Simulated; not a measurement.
# Zn4La2Au2, a composed functional: a self-consistent calculation at fixed positions

Program: an electronic-structure code (development build), plane waves with its own PAW datasets. The cell is a known structure type with other elements put in, then strained and with its atoms displaced. It was generated, and needn't be a real material.

## Input

Lengths are in Å, energies in eV and positions fractional. Keys for the starting density, mixing and convergence are left out.

```yaml
crystal:
  lattice:
    - [4.189897, 0.007389, -0.015969]
    - [0.007389, 4.204139, 0.0321]
    - [-0.034321, 0.06899, 8.967982]
  atoms:
    - { symbol: Zn, position: [0.281148, 0.245389, 0.813501] }
    - { symbol: Zn, position: [0.688218, 0.771807, 0.173612] }
    - { symbol: La, position: [0.710763, 0.790657, 0.740523] }
    - { symbol: La, position: [0.227346, 0.204753, 0.241862] }
    - { symbol: Zn, position: [0.797124, 0.224853, 0.476327] }
    - { symbol: Zn, position: [0.328216, 0.762887, 0.494562] }
    - { symbol: Au, position: [0.737313, 0.257653, 0.991658] }
    - { symbol: Au, position: [0.31045, 0.73755, 0.017568] }
kpoints:
  mp_grid: { grid: [4, 4, 2], shift: [0.5, 0.0, 0.0] }
magnetization:
  spin_polarized: false
scf:
  occupations: { method: cold, width: 0.2396 }
  lower_state_search: "off"
hamiltonian:
  pseudopotentials: { kind: paw }
  xc: { exchange: r2scan, correlation: pbesol }
basis:
  ecutwfc: 500
```

## Result

- Free energy: -52225.7520 eV per cell, -6528.2190 eV per atom (its zero depends on the PAW datasets)
- Energy extrapolated to zero smearing: -52225.7530 eV per cell
- Valence electrons: 108
- k-points at the start of the run: 16
- Spin: not polarised

Electrons near each atom are the smooth valence density's integral over a sphere (radii in Å: Zn 1.40, La 1.40, Au 1.40). The spheres may overlap, only waves up to 11 Å⁻¹ are summed, and the values aren't ionic charges.

| Atom | Electrons |
|---|---|
| Zn 1 | 11.52 |
| Zn 2 | 12.03 |
| La 3 | 8.38 |
| La 4 | 8.44 |
| Zn 5 | 11.21 |
| Zn 6 | 11.23 |
| Au 7 | 18.17 |
| Au 8 | 18.32 |

Long-wave Fourier components of the smooth valence density, as its integral over the cell times exp(-iG·r), in electrons:

| h k l | d, Å | Re | Im |
|---|---|---|---|
| 0 0 1 | 8.967 | 22.6 | -2.73 |
| 0 0 2 | 4.484 | 23.3 | -0.63 |
| 0 1 0 | 4.204 | 5.55 | -0.02 |
| 1 0 0 | 4.190 | -14.7 | 1.05 |
| 0 1 1 | 3.829 | 4.20 | -1.46 |
| 1 0 -1 | 3.807 | -11.1 | 0.69 |
| 1 0 1 | 3.785 | -2.41 | -0.20 |
| 0 1 -1 | 3.784 | -10.8 | 1.01 |
| 0 1 2 | 3.090 | 16.3 | 0.85 |
| 1 0 -2 | 3.073 | -10.2 | -0.15 |
| 1 0 2 | 3.050 | 3.37 | 5.60 |
| 0 1 -2 | 3.043 | -21.3 | 1.71 |
| 0 0 3 | 2.989 | -9.66 | -8.46 |
| 1 1 0 | 2.973 | 14.3 | -11.1 |

This state isn't known to be the ground state.
